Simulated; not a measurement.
# CrBAl2Ir2, a composed functional: a self-consistent calculation at fixed positions

Program: an electronic-structure code (development build), plane waves with its own PAW datasets. The cell is a known structure type with other elements put in, then strained and with its atoms displaced. It was generated, and needn't be a real material.

## Input

Lengths are in Å, energies in eV and positions fractional. Keys for the starting density, mixing and convergence are left out.

```yaml
crystal:
  lattice:
    - [3.941912, 0.018671, 0.056235]
    - [0.018671, 3.872128, -0.023447]
    - [0.075612, -0.031526, 5.186359]
  atoms:
    - { symbol: Cr, position: [0.006572, 0.997048, 0.515637], spin: 3.0 }
    - { symbol: B, position: [0.996514, 0.015396, 0.986084] }
    - { symbol: Al, position: [0.513299, 0.492016, 0.260633] }
    - { symbol: Al, position: [0.520102, 0.4976, 0.740639] }
    - { symbol: Ir, position: [0.021052, 0.496972, 0.998048], spin: 1.0 }
    - { symbol: Ir, position: [0.505018, 0.016605, 0.985768], spin: 1.0 }
kpoints:
  mp_grid: { grid: [5, 5, 4], shift: [0.5, 0.0, 0.0] }
magnetization:
  spin_polarized: true
scf:
  occupations: { method: fermi_dirac }
hamiltonian:
  pseudopotentials: { kind: paw }
  xc:
    exchange: { pbe: { weight: 1.0, kappa: 1.035, mu: 0.1637 } }
    correlation: lyp
basis:
  ecutwfc: 420
```

## Result

- Free energy: -28248.9965 eV per cell, -4708.1661 eV per atom (its zero depends on the PAW datasets)
- Energy extrapolated to zero smearing: -28248.9507 eV per cell
- Valence electrons: 57
- k-points at the start of the run: 51
- Spin: collinear
- Total spin moment of the cell: about 3.7 μB

Electrons near each atom are the smooth valence density's integral over a sphere (radii in Å: Cr 1.40, B 1.15, Al 1.40, Ir 1.40). The spheres may overlap, only waves up to 11 Å⁻¹ are summed, and the values aren't ionic charges. The spin moments are the program's own, from other spheres that don't overlap.

| Atom | Electrons | Spin moment, μB |
|---|---|---|
| Cr 1 | 12.96 | 3.19 |
| B 2 | 4.02 | -0.01 |
| Al 3 | 2.94 | -0.03 |
| Al 4 | 3.18 | -0.02 |
| Ir 5 | 16.95 | 0.09 |
| Ir 6 | 16.95 | 0.09 |

Long-wave Fourier components of the smooth valence density, as its integral over the cell times exp(-iG·r), in electrons:

| h k l | d, Å | Re | Im |
|---|---|---|---|
| 0 0 1 | 5.184 | 18.1 | 2.82 |
| 1 0 0 | 3.941 | 10.3 | -1.40 |
| 0 1 0 | 3.872 | 10.3 | -1.60 |
| 1 0 1 | 3.182 | -8.15 | -0.38 |
| 0 1 -1 | 3.121 | -8.21 | -3.52 |
| 1 0 -1 | 3.094 | -8.05 | -0.89 |
| 0 1 1 | 3.084 | -8.02 | 0.25 |
| 1 1 0 | 2.775 | -7.50 | 1.98 |
| 1 -1 0 | 2.748 | -7.47 | 0.24 |
| 0 0 2 | 2.592 | 25.7 | 0.23 |
| 1 1 1 | 2.459 | -22.9 | 2.20 |
| 1 -1 1 | 2.458 | -22.7 | 1.34 |
| 1 1 -1 | 2.435 | -22.5 | 1.96 |
| 1 -1 -1 | 2.400 | -22.2 | 1.09 |

This state isn't known to be the ground state.
